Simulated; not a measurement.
# Yb4Te4, PBE: a self-consistent calculation at fixed positions

Program: an electronic-structure code (development build), plane waves with its own PAW datasets. The cell is strained, with displaced atoms. It was generated, and needn't be a real material.

## Input

Lengths are in Å, energies in eV and positions fractional. Keys for the starting density, mixing and convergence are left out.

```yaml
crystal:
  lattice:
    - [-3.216171, 3.108615, 6.341544]
    - [3.13859, -3.376173, 6.436533]
    - [3.160601, 3.225614, -0.086285]
  atoms:
    - { symbol: Yb, position: [0.988702, 0.993693, 0.95802] }
    - { symbol: Yb, position: [0.957609, 0.468774, 0.464162] }
    - { symbol: Yb, position: [0.470916, 0.988661, 0.465552] }
    - { symbol: Yb, position: [0.522597, 0.526759, 0.937166] }
    - { symbol: Te, position: [0.237005, 0.296017, 0.983823] }
    - { symbol: Te, position: [0.270849, 0.744363, 0.394459] }
    - { symbol: Te, position: [0.789864, 0.234427, 0.452586] }
    - { symbol: Te, position: [0.790234, 0.703333, 0.070504] }
kpoints:
  mp_grid: { grid: [3, 3, 4], shift: [0.5, 0.5, 0.5] }
magnetization:
  spin_polarized: false
scf:
  occupations: { method: fermi_dirac }
  lower_state_search: "off"
hamiltonian:
  pseudopotentials: { kind: paw }
  xc: pbe
basis:
  ecutwfc: 420
```

## Result

- Free energy: -83109.4945 eV per cell, -10388.6868 eV per atom (its zero depends on the PAW datasets)
- Energy extrapolated to zero smearing: -83109.4197 eV per cell
- Valence electrons: 160
- k-points at the start of the run: 18
- Spin: not polarised

Electrons near each atom are the smooth valence density's integral over a sphere (radii in Å: Yb 1.40, Te 1.40). The spheres may overlap, only waves up to 11 Å⁻¹ are summed, and the values aren't ionic charges.

| Atom | Electrons |
|---|---|
| Yb 1 | 22.01 |
| Yb 2 | 22.29 |
| Yb 3 | 22.00 |
| Yb 4 | 22.05 |
| Te 5 | 14.18 |
| Te 6 | 14.26 |
| Te 7 | 14.34 |
| Te 8 | 14.34 |

Long-wave Fourier components of the smooth valence density, as the integral over the cell of the density times exp(-iG·r), in electrons:

| h k l | d, Å | Re | Im |
|---|---|---|---|
| 0 1 0 | 7.470 | -6.85 | 1.86 |
| 1 0 0 | 7.327 | 6.30 | 5.72 |
| 1 1 0 | 6.385 | 1.85 | -20.5 |
| 1 -1 0 | 4.538 | -1.59 | 1.93 |
| 0 0 1 | 4.513 | 0.67 | -11.4 |
| 0 1 -1 | 3.930 | -14.1 | 7.90 |
| 1 2 0 | 3.884 | 8.32 | 16.2 |
| 1 0 -1 | 3.852 | 2.00 | 2.62 |
| 1 0 1 | 3.833 | 4.40 | -4.10 |
| 2 1 0 | 3.824 | 5.48 | 6.46 |
| 0 1 1 | 3.799 | 1.33 | 5.57 |
| 1 1 -1 | 3.753 | 29.7 | 1.10 |
| 0 2 0 | 3.735 | 30.0 | 1.99 |
| 2 0 0 | 3.664 | 27.4 | 25.1 |

This state isn't known to be the ground state.
